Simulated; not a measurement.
# Fe4Ni4Si4, a composed functional: a self-consistent calculation at fixed positions

Program: an electronic-structure code (development build), plane waves with its own PAW datasets. The cell is a known structure type with other elements put in, at an estimated volume. It was generated, and needn't be a real material.

## Input

Lengths are in Å, energies in eV and positions fractional. Keys for the starting density, mixing and convergence are left out.

```yaml
crystal:
  lattice:
    - [5.781808, 0.0, 0.0]
    - [0.0, 3.667409, 0.0]
    - [0.0, 0.0, 6.809199]
  atoms:
    - { symbol: Fe, position: [0.0068, 0.25, 0.1806] }
    - { symbol: Fe, position: [0.4932, 0.75, 0.6806] }
    - { symbol: Fe, position: [0.5068, 0.25, 0.3194] }
    - { symbol: Fe, position: [0.9932, 0.75, 0.8194] }
    - { symbol: Ni, position: [0.1372, 0.25, 0.5526] }
    - { symbol: Ni, position: [0.3628, 0.75, 0.0526] }
    - { symbol: Ni, position: [0.6372, 0.25, 0.9474] }
    - { symbol: Ni, position: [0.8628, 0.75, 0.4474] }
    - { symbol: Si, position: [0.7493, 0.25, 0.6181] }
    - { symbol: Si, position: [0.7507, 0.75, 0.1181] }
    - { symbol: Si, position: [0.2493, 0.25, 0.8819] }
    - { symbol: Si, position: [0.2507, 0.75, 0.3819] }
kpoints:
  mp_grid: { grid: [3, 5, 3], shift: [0.5, 0.5, 0.0] }
magnetization:
  spin_polarized: false
scf:
  occupations: { method: fermi_dirac }
  lower_state_search: "off"
hamiltonian:
  pseudopotentials: { kind: paw }
  xc: { exchange: r2scan, correlation: pbesol }
basis:
  ecutwfc: 500
```

## Result

- Free energy: -43923.3964 eV per cell, -3660.2830 eV per atom (its zero depends on the PAW datasets)
- Energy extrapolated to zero smearing: -43923.1238 eV per cell
- Valence electrons: 152
- k-points at the start of the run: 12
- Spin: not polarised

Electrons near each atom are the smooth valence density's integral over a sphere (radii in Å: Fe 1.40, Ni 1.38, Si 1.40). The spheres may overlap, only waves up to 11 Å⁻¹ are summed, and the values aren't ionic charges.

| Atom | Electrons |
|---|---|
| Fe 1 | 15.75 |
| Fe 2 | 15.75 |
| Fe 3 | 15.75 |
| Fe 4 | 15.75 |
| Ni 5 | 18.21 |
| Ni 6 | 18.21 |
| Ni 7 | 18.21 |
| Ni 8 | 18.21 |
| Si 9 | 3.95 |
| Si 10 | 3.95 |
| Si 11 | 3.95 |
| Si 12 | 3.95 |

Long-wave Fourier components of the smooth valence density, as its integral over the cell times exp(-iG·r), in electrons:

| h k l | d, Å | Re | Im |
|---|---|---|---|
| 1 0 1 | 4.407 | -15.7 | 0.00 |
| 1 0 -1 | 4.407 | -15.7 | 0.00 |
| 0 0 2 | 3.405 | 14.7 | 0.00 |
| 0 1 1 | 3.229 | -21.4 | 0.00 |
| 0 1 -1 | 3.229 | 21.4 | 0.00 |
| 1 0 2 | 2.934 | -22.6 | 0.00 |
| 1 0 -2 | 2.934 | 22.6 | 0.00 |
| 2 0 0 | 2.891 | 32.7 | 0.00 |
| 1 1 1 | 2.819 | 34.6 | 0.00 |
| 1 1 -1 | 2.819 | 34.6 | 0.00 |
| 1 -1 1 | 2.819 | -34.6 | 0.00 |
| 1 -1 -1 | 2.819 | -34.6 | 0.00 |
| 2 0 1 | 2.661 | 13.4 | 0.00 |
| 2 0 -1 | 2.661 | -13.4 | 0.00 |

This state isn't known to be the ground state.
